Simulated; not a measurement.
# SeOSSiH4, a composed functional: a self-consistent calculation at fixed positions

Program: an electronic-structure code (development build), plane waves with its own PAW datasets. The system is an isolated atom, molecule or cluster in a periodic box.

## Input

Lengths are in Å, energies in eV and positions fractional. Keys for the starting density, mixing and convergence are left out.

```yaml
crystal:
  lattice:
    - [15.067667, 0.0, 0.0]
    - [0.0, 14.99279, 0.0]
    - [0.0, 0.0, 13.043477]
  atoms:
    - { symbol: Se, position: [0.632747414, 0.426646173, 0.479774591] }
    - { symbol: O, position: [0.60984243, 0.53350755, 0.550991441] }
    - { symbol: S, position: [0.556664117, 0.604505567, 0.471728371] }
    - { symbol: Si, position: [0.419889526, 0.561984683, 0.497392309] }
    - { symbol: H, position: [0.564584829, 0.369086704, 0.522758001] }
    - { symbol: H, position: [0.367252586, 0.54956546, 0.424245737] }
    - { symbol: H, position: [0.384945545, 0.630913296, 0.566356733] }
    - { symbol: H, position: [0.425622649, 0.481102908, 0.575754263] }
kpoints:
  mp_grid: { grid: [1, 1, 1], shift: [0.0, 0.0, 0.0] }
magnetization:
  spin_polarized: false
scf:
  occupations: { method: cold, width: 0.0273 }
  lower_state_search: "off"
hamiltonian:
  pseudopotentials: { kind: paw }
  xc: { exchange: slater, correlation: lyp }
basis:
  ecutwfc: 420
```

## Result

- Free energy: -7396.7026 eV per cell, -924.5878 eV per atom (its zero depends on the PAW datasets)
- Energy extrapolated to zero smearing: -7396.7026 eV per cell
- Valence electrons: 36
- k-points at the start of the run: 1
- Spin: not polarised

Electrons near each atom are the smooth valence density's integral over a sphere (radii in Å: Se 1.40, O 0.95, S 1.32, Si 1.40, H 0.66). The spheres may overlap, only waves up to 11 Å⁻¹ are summed, and the values aren't ionic charges.

| Atom | Electrons |
|---|---|
| Se 1 | 15.25 |
| O 2 | 5.63 |
| S 3 | 5.68 |
| Si 4 | 4.16 |
| H 5 | 0.69 |
| H 6 | 0.84 |
| H 7 | 0.70 |
| H 8 | 0.63 |

Long-wave Fourier components of the smooth valence density, as its integral over the cell times exp(-iG·r), in electrons:

| h k l | d, Å | Re | Im |
|---|---|---|---|
| 1 0 0 | 15.068 | -27.0 | 14.3 |
| 0 1 0 | 14.993 | -31.2 | -0.51 |
| 0 0 1 | 13.043 | -34.0 | -0.57 |
| 1 1 0 | 10.628 | 27.9 | -13.4 |
| 1 -1 0 | 10.628 | 18.7 | -11.8 |
| 1 0 1 | 9.862 | 26.1 | -13.5 |
| 1 0 -1 | 9.862 | 24.8 | -14.1 |
| 0 1 1 | 9.841 | 28.8 | 1.11 |
| 0 1 -1 | 9.841 | 30.1 | 0.40 |
| 1 1 1 | 8.239 | -26.5 | 12.1 |
| 1 1 -1 | 8.239 | -26.4 | 13.4 |
| 1 -1 1 | 8.239 | -18.2 | 12.0 |
| 1 -1 -1 | 8.239 | -16.8 | 11.2 |
| 2 0 0 | 7.534 | 6.49 | -19.2 |

This state isn't known to be the ground state.
